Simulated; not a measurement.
# H20Pt5Na10, r2SCAN: a self-consistent calculation at fixed positions

Program: an electronic-structure code (development build), plane waves with its own PAW datasets. The cell is a slab in vacuum. It was generated, and needn't be a real material.

## Input

Lengths are in Å, energies in eV and positions fractional. Keys for the starting density, mixing and convergence are left out.

```yaml
crystal:
  lattice:
    - [4.913901, 0.0, 0.0]
    - [-0.450305, -4.988925, 0.0]
    - [0.0, 0.0, 30.263514]
  atoms:
    - { symbol: H, position: [0.899168, 0.070815, 0.076409] }
    - { symbol: H, position: [0.401572, 0.57614, 0.200761] }
    - { symbol: H, position: [0.915274, 0.073482, 0.321798] }
    - { symbol: H, position: [0.402478, 0.56426, 0.440359] }
    - { symbol: H, position: [0.926702, 0.017401, 0.562913] }
    - { symbol: H, position: [0.677098, 0.315063, 0.025941] }
    - { symbol: H, position: [0.207487, 0.792302, 0.146283] }
    - { symbol: H, position: [0.689165, 0.265361, 0.269451] }
    - { symbol: H, position: [0.192212, 0.79481, 0.388187] }
    - { symbol: H, position: [0.718574, 0.243132, 0.513473] }
    - { symbol: H, position: [0.398281, 0.594332, 0.095065] }
    - { symbol: H, position: [0.9092, 0.091732, 0.218099] }
    - { symbol: H, position: [0.425883, 0.565332, 0.337308] }
    - { symbol: H, position: [0.899749, 0.0406, 0.462602] }
    - { symbol: H, position: [0.415855, 0.522842, 0.582196] }
    - { symbol: H, position: [0.093419, 0.866544, 0.023982] }
    - { symbol: H, position: [0.615914, 0.363661, 0.146441] }
    - { symbol: H, position: [0.102617, 0.847051, 0.266552] }
    - { symbol: H, position: [0.622988, 0.35368, 0.386756] }
    - { symbol: H, position: [0.136939, 0.830937, 0.511361] }
    - { symbol: Pt, position: [0.865712, 0.070018, 0.026751] }
    - { symbol: Pt, position: [0.403874, 0.589885, 0.146764] }
    - { symbol: Pt, position: [0.90425, 0.053416, 0.26834] }
    - { symbol: Pt, position: [0.415467, 0.535094, 0.389359] }
    - { symbol: Pt, position: [0.91522, 0.035733, 0.50597] }
    - { symbol: Na, position: [0.888398, 0.617665, 0.084639] }
    - { symbol: Na, position: [0.389277, 0.093289, 0.210527] }
    - { symbol: Na, position: [0.916558, 0.545105, 0.32919] }
    - { symbol: Na, position: [0.417254, 0.034119, 0.447926] }
    - { symbol: Na, position: [0.910218, 0.533373, 0.572476] }
    - { symbol: Na, position: [0.406686, 0.098425, 0.086094] }
    - { symbol: Na, position: [0.907524, 0.569606, 0.206503] }
    - { symbol: Na, position: [0.409714, 0.068055, 0.326907] }
    - { symbol: Na, position: [0.932623, 0.560335, 0.451375] }
    - { symbol: Na, position: [0.424848, 0.02694, 0.568227] }
kpoints:
  mp_grid: { grid: [4, 4, 1], shift: [0.0, 0.0, 0.0] }
magnetization:
  spin_polarized: false
scf:
  occupations: { method: cold, width: 0.0117 }
  lower_state_search: "off"
hamiltonian:
  pseudopotentials: { kind: paw }
  xc: r2scan
basis:
  ecutwfc: 500
```

## Result

- Free energy: -77897.7241 eV per cell, -2225.6493 eV per atom (its zero depends on the PAW datasets)
- Energy extrapolated to zero smearing: -77897.7241 eV per cell
- Valence electrons: 200
- k-points at the start of the run: 10
- Spin: not polarised

Electrons near each atom are the smooth valence density's integral over a sphere (radii in Å: H 0.66, Pt 1.40, Na 1.40). The spheres may overlap, only waves up to 11 Å⁻¹ are summed, and the values aren't ionic charges.

| Atom | Electrons |
|---|---|
| H 1 | 0.77 |
| H 2 | 0.73 |
| H 3 | 0.73 |
| H 4 | 0.78 |
| H 5 | 0.69 |
| H 6 | 0.74 |
| H 7 | 0.86 |
| H 8 | 0.78 |
| H 9 | 0.67 |
| H 10 | 0.82 |
| H 11 | 0.77 |
| H 12 | 0.79 |
| H 13 | 0.76 |
| H 14 | 1.07 |
| H 15 | 0.60 |
| H 16 | 0.75 |
| H 17 | 0.74 |
| H 18 | 0.84 |
| H 19 | 0.89 |
| H 20 | 0.77 |
| Pt 21 | 17.34 |
| Pt 22 | 17.67 |
| Pt 23 | 17.74 |
| Pt 24 | 17.66 |
| Pt 25 | 17.86 |
| Na 26 | 8.29 |
| Na 27 | 8.27 |
| Na 28 | 8.27 |
| Na 29 | 8.29 |
| Na 30 | 8.20 |
| Na 31 | 8.28 |
| Na 32 | 8.27 |
| Na 33 | 8.28 |
| Na 34 | 8.29 |
| Na 35 | 8.22 |

Long-wave Fourier components of the smooth valence density, as the integral over the cell of the density times exp(-iG·r), in electrons:

| h k l | d, Å | Re | Im |
|---|---|---|---|
| 0 0 1 | 30.264 | -29.9 | -95.5 |
| 0 0 2 | 15.132 | 27.0 | -17.4 |
| 0 0 3 | 10.088 | -15.0 | -13.0 |
| 0 0 4 | 7.566 | 10.4 | -24.1 |
| 0 0 5 | 6.053 | 0.65 | -3.21 |
| 0 0 6 | 5.044 | -5.15 | -15.1 |
| 0 1 0 | 4.989 | 15.2 | -2.92 |
| 0 1 1 | 4.923 | 1.62 | 3.12 |
| 0 1 -1 | 4.923 | -0.93 | -4.19 |
| 1 0 0 | 4.894 | 10.0 | 10.7 |
| 1 0 1 | 4.831 | -5.31 | 8.32 |
| 1 0 -1 | 4.831 | 0.44 | -0.66 |
| 0 1 2 | 4.738 | 19.5 | -6.50 |
| 0 1 -2 | 4.738 | 11.4 | 1.30 |

This state isn't known to be the ground state.
